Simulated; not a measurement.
# InAg2Gd, a composed functional: a self-consistent calculation at fixed positions

Program: an electronic-structure code (development build), plane waves with its own PAW datasets. The cell is a known structure type with other elements put in, then strained and with its atoms displaced. It was generated, and needn't be a real material.

## Input

Lengths are in Å, energies in eV and positions fractional. Keys for the starting density, mixing and convergence are left out.

```yaml
crystal:
  lattice:
    - [-0.00154, 3.450826, 3.455521]
    - [3.452527, -0.006541, 3.460521]
    - [3.445899, 3.449199, 8.7e-05]
  atoms:
    - { symbol: In, position: [0.44898, 0.512176, 0.561384] }
    - { symbol: Ag, position: [0.241738, 0.217476, 0.303362] }
    - { symbol: Ag, position: [0.757926, 0.716776, 0.836598] }
    - { symbol: Gd, position: [0.017156, 0.024056, 0.0449], spin: 7.0 }
kpoints:
  mp_grid: { grid: [3, 3, 3], shift: [0, 0, 0] }
magnetization:
  spin_polarized: true
scf:
  occupations: { method: fermi_dirac, width: 0.0247 }
hamiltonian:
  pseudopotentials: { kind: paw }
  xc:
    exchange: hjs_pbesol
    correlation: pbesol
    exx: { coeff: 0.157, omega: 0.233 }
basis:
  ecutwfc: 420
```

## Result

The hybrid ran on the mesh above. Its free energy and density were then corrected to a 5×5×5 mesh, by adding the change that a PBEsol run showed between the two meshes.

- Free energy: -29860.0378 eV per cell, -7465.0095 eV per atom (its zero depends on the PAW datasets)
- Valence electrons: 69
- k-points at the start of the run: 14
- Spin: collinear
- Total spin moment of the cell: about 7.2 μB

Electrons near each atom are the smooth valence density's integral over a sphere (radii in Å: In 1.40, Ag 1.40, Gd 1.40). The spheres may overlap, only waves up to 11 Å⁻¹ are summed, and the values aren't ionic charges. The spin moments are the program's own, from other spheres that don't overlap.

| Atom | Electrons | Spin moment, μB |
|---|---|---|
| In 1 | 11.55 | 0.00 |
| Ag 2 | 18.21 | 0.02 |
| Ag 3 | 18.21 | 0.02 |
| Gd 4 | 15.78 | 7.08 |

Long-wave Fourier components of the smooth valence density, as its integral over the cell times exp(-iG·r), in electrons:

| h k l | d, Å | Re | Im |
|---|---|---|---|
| 0 1 0 | 3.995 | 3.21 | -1.23 |
| 1 0 0 | 3.987 | 5.31 | -4.32 |
| 1 1 1 | 3.985 | -2.78 | -4.20 |
| 0 0 1 | 3.985 | 6.39 | -1.35 |
| 1 1 0 | 3.458 | -7.68 | -6.66 |
| 1 0 1 | 3.453 | -5.62 | 6.68 |
| 0 1 1 | 3.450 | -8.72 | -2.29 |
| 0 1 -1 | 2.445 | 30.9 | 15.6 |
| 1 2 1 | 2.444 | 33.3 | -7.19 |
| 1 -1 0 | 2.444 | 34.7 | -1.59 |
| 2 1 1 | 2.442 | 32.8 | -8.71 |
| 1 0 -1 | 2.441 | 32.0 | 14.4 |
| 1 1 2 | 2.438 | 26.9 | -21.9 |
| 1 2 0 | 2.087 | 0.68 | -3.94 |

This state isn't known to be the ground state.
